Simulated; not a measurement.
# Zr3Ge6, PBE: a self-consistent calculation at fixed positions

Program: an electronic-structure code (development build), plane waves with its own PAW datasets. The cell is a known structure type with other elements put in, then strained and with its atoms displaced. It was generated, and needn't be a real material.

## Input

Lengths are in Å, energies in eV and positions fractional. Keys for the starting density, mixing and convergence are left out.

```yaml
crystal:
  lattice:
    - [5.038669, -0.01842, 0.112914]
    - [-2.535287, 4.280686, -0.08061]
    - [0.154457, -0.038151, 6.926841]
  atoms:
    - { symbol: Zr, position: [0.487807, 0.980128, 0.495555] }
    - { symbol: Zr, position: [0.456702, 0.432398, 0.804985] }
    - { symbol: Zr, position: [0.009507, 0.513246, 0.167878] }
    - { symbol: Ge, position: [0.145785, 0.328162, 0.469514] }
    - { symbol: Ge, position: [0.815046, 0.162721, 0.853925] }
    - { symbol: Ge, position: [0.691892, 0.856351, 0.206076] }
    - { symbol: Ge, position: [0.836096, 0.693689, 0.504135] }
    - { symbol: Ge, position: [0.156366, 0.814805, 0.827062] }
    - { symbol: Ge, position: [0.283464, 0.144055, 0.173118] }
kpoints:
  mp_grid: { grid: [4, 4, 3], shift: [0.5, 0.0, 0.0] }
magnetization:
  spin_polarized: false
scf:
  occupations: { method: fermi_dirac }
  lower_state_search: "off"
hamiltonian:
  pseudopotentials: { kind: paw }
  xc: pbe
basis:
  ecutwfc: 420
```

## Result

- Free energy: -38323.6323 eV per cell, -4258.1814 eV per atom (its zero depends on the PAW datasets)
- Energy extrapolated to zero smearing: -38323.5667 eV per cell
- Valence electrons: 120
- k-points at the start of the run: 24
- Spin: not polarised

Electrons near each atom are the smooth valence density's integral over a sphere (radii in Å: Zr 1.40, Ge 1.40). The spheres may overlap, only waves up to 11 Å⁻¹ are summed, and the values aren't ionic charges.

| Atom | Electrons |
|---|---|
| Zr 1 | 10.38 |
| Zr 2 | 10.26 |
| Zr 3 | 10.37 |
| Ge 4 | 13.30 |
| Ge 5 | 13.06 |
| Ge 6 | 13.34 |
| Ge 7 | 13.30 |
| Ge 8 | 13.19 |
| Ge 9 | 13.29 |

Long-wave Fourier components of the smooth valence density, as its integral over the cell times exp(-iG·r), in electrons:

| h k l | d, Å | Re | Im |
|---|---|---|---|
| 0 0 1 | 6.921 | -3.95 | -3.84 |
| 1 -1 0 | 4.351 | 3.80 | 1.24 |
| 1 0 0 | 4.324 | 9.29 | -2.19 |
| 0 1 0 | 4.271 | 7.70 | -0.34 |
| 1 -1 1 | 3.759 | -1.02 | -10.9 |
| 1 0 1 | 3.723 | 0.03 | -1.16 |
| 0 1 -1 | 3.653 | 5.31 | -1.72 |
| 0 1 1 | 3.617 | 6.40 | -8.31 |
| 1 0 -1 | 3.614 | -0.15 | -1.98 |
| 1 -1 -1 | 3.612 | -12.2 | 6.49 |
| 0 0 2 | 3.461 | -5.34 | 6.79 |
| 1 -1 2 | 2.769 | -6.26 | -6.61 |
| 1 0 2 | 2.746 | 4.96 | 6.68 |
| 0 1 -2 | 2.703 | -10.6 | -1.81 |

This state isn't known to be the ground state.
